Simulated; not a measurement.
# Rb3Au3Sb2, r2SCAN: a self-consistent calculation at fixed positions

Program: an electronic-structure code (development build), plane waves with its own PAW datasets. The cell is a slab in vacuum. It was generated, and needn't be a real material.

## Input

Lengths are in Å, energies in eV and positions fractional. Keys for the starting density, mixing and convergence are left out.

```yaml
crystal:
  lattice:
    - [6.482836, 0.0, 0.0]
    - [0.023123, -8.183257, 0.0]
    - [0.0, 0.0, 21.21574692]
  atoms:
    - { symbol: Rb, position: [0.461178, 0.463614, 0.40064581] }
    - { symbol: Rb, position: [0.973135, 0.168089, 0.43770981] }
    - { symbol: Rb, position: [0.472419, 0.474705, 0.5993542] }
    - { symbol: Au, position: [0.2187, 0.82015, 0.51598065] }
    - { symbol: Au, position: [0.451774, 0.971115, 0.40281207] }
    - { symbol: Au, position: [0.718722, 0.81034, 0.51641195] }
    - { symbol: Sb, position: [0.960444, 0.562361, 0.5149567] }
    - { symbol: Sb, position: [0.455758, 0.067066, 0.5192268] }
kpoints:
  mp_grid: { grid: [3, 3, 1], shift: [0.5, 0.5, 0.0] }
magnetization:
  spin_polarized: false
scf:
  occupations: { method: fermi_dirac }
  lower_state_search: "off"
hamiltonian:
  pseudopotentials: { kind: paw }
  xc: r2scan
efield:
  axis: 3
  dipole_correction: true
  amplitude: 0.177
basis:
  ecutwfc: 500
```

## Result

- Free energy: -62323.9763 eV per cell, -7790.4970 eV per atom (its zero depends on the PAW datasets)
- Energy extrapolated to zero smearing: -62323.9279 eV per cell
- Valence electrons: 114
- k-points at the start of the run: 5
- Spin: not polarised

Electrons near each atom are the smooth valence density's integral over a sphere (radii in Å: Rb 1.40, Au 1.40, Sb 1.40). The spheres may overlap, only waves up to 11 Å⁻¹ are summed, and the values aren't ionic charges.

| Atom | Electrons |
|---|---|
| Rb 1 | 7.43 |
| Rb 2 | 7.46 |
| Rb 3 | 7.45 |
| Au 4 | 17.88 |
| Au 5 | 17.80 |
| Au 6 | 17.86 |
| Sb 7 | 13.18 |
| Sb 8 | 13.22 |

Long-wave Fourier components of the smooth valence density, as its integral over the cell times exp(-iG·r), in electrons:

| h k l | d, Å | Re | Im |
|---|---|---|---|
| 0 0 1 | 21.216 | -105 | -7.18 |
| 0 0 2 | 10.608 | 81.4 | 9.51 |
| 0 1 0 | 8.183 | 20.2 | 25.8 |
| 0 1 1 | 7.635 | -23.3 | -35.7 |
| 0 1 -1 | 7.635 | -15.0 | -16.1 |
| 0 0 3 | 7.072 | -52.9 | -4.71 |
| 1 0 0 | 6.483 | -22.8 | -7.16 |
| 0 1 2 | 6.479 | 24.5 | 41.1 |
| 0 1 -2 | 6.479 | 8.41 | 10.9 |
| 1 0 1 | 6.200 | 14.9 | 12.0 |
| 1 0 -1 | 6.200 | 20.3 | -0.61 |
| 1 0 2 | 5.532 | -0.36 | -11.4 |
| 1 0 -2 | 5.532 | -8.57 | 7.34 |
| 0 1 3 | 5.351 | -24.0 | -39.7 |

This state isn't known to be the ground state.
